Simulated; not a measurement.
# Y2C2I2, a composed functional: a self-consistent calculation at fixed positions

Program: an electronic-structure code (development build), plane waves with its own PAW datasets. The cell is strained, with displaced atoms. It was generated, and needn't be a real material.

## Input

Lengths are in Å, energies in eV and positions fractional. Keys for the starting density, mixing and convergence are left out.

```yaml
crystal:
  lattice:
    - [-0.004214, 3.918405, 0.056827]
    - [3.598931, -1.963112, -0.100274]
    - [0.751079, -0.153432, -10.377171]
  atoms:
    - { symbol: "Y", position: [0.140133, 0.299624, 0.861842] }
    - { symbol: "Y", position: [0.86375, 0.700678, 0.133942] }
    - { symbol: C, position: [0.439709, 0.862158, 0.970207] }
    - { symbol: C, position: [0.578342, 0.155588, 0.029261] }
    - { symbol: I, position: [0.167673, 0.351656, 0.330205] }
    - { symbol: I, position: [0.836594, 0.651155, 0.667588] }
kpoints:
  mp_grid: { grid: [5, 5, 2], shift: [0.5, 0.5, 0.5] }
magnetization:
  spin_polarized: false
scf:
  occupations: { method: fermi_dirac }
  lower_state_search: "off"
hamiltonian:
  pseudopotentials: { kind: paw }
  xc: { exchange: pbe, correlation: vwn5 }
basis:
  ecutwfc: 420
```

## Result

- Free energy: -23451.8230 eV per cell, -3908.6372 eV per atom (its zero depends on the PAW datasets)
- Energy extrapolated to zero smearing: -23451.7934 eV per cell
- Valence electrons: 64
- k-points at the start of the run: 25
- Spin: not polarised

Electrons near each atom are the smooth valence density's integral over a sphere (radii in Å: Y 1.40, C 1.06, I 1.40). The spheres may overlap, only waves up to 11 Å⁻¹ are summed, and the values aren't ionic charges.

| Atom | Electrons |
|---|---|
| Y 1 | 8.94 |
| Y 2 | 8.96 |
| C 3 | 4.37 |
| C 4 | 4.38 |
| I 5 | 15.23 |
| I 6 | 15.24 |

Long-wave Fourier components of the smooth valence density, as its integral over the cell times exp(-iG·r), in electrons:

| h k l | d, Å | Re | Im |
|---|---|---|---|
| 0 0 1 | 10.357 | 5.05 | 0.07 |
| 0 0 2 | 5.178 | -10.5 | -0.23 |
| 0 1 0 | 3.582 | -14.4 | -0.05 |
| 0 1 1 | 3.486 | -1.01 | -0.02 |
| 0 0 3 | 3.452 | 17.2 | 0.09 |
| 1 0 0 | 3.437 | 14.3 | 0.04 |
| 1 -1 0 | 3.437 | 10.5 | -0.11 |
| 1 -1 -1 | 3.332 | -14.6 | -0.02 |
| 0 1 -1 | 3.293 | 14.9 | -0.41 |
| 1 0 1 | 3.281 | -14.5 | 0.39 |
| 1 0 -1 | 3.244 | 4.15 | 0.13 |
| 1 -1 1 | 3.196 | 4.70 | 0.01 |
| 0 1 2 | 3.082 | 32.5 | 0.32 |
| 1 -1 -2 | 2.960 | 16.4 | -0.50 |

This state isn't known to be the ground state.
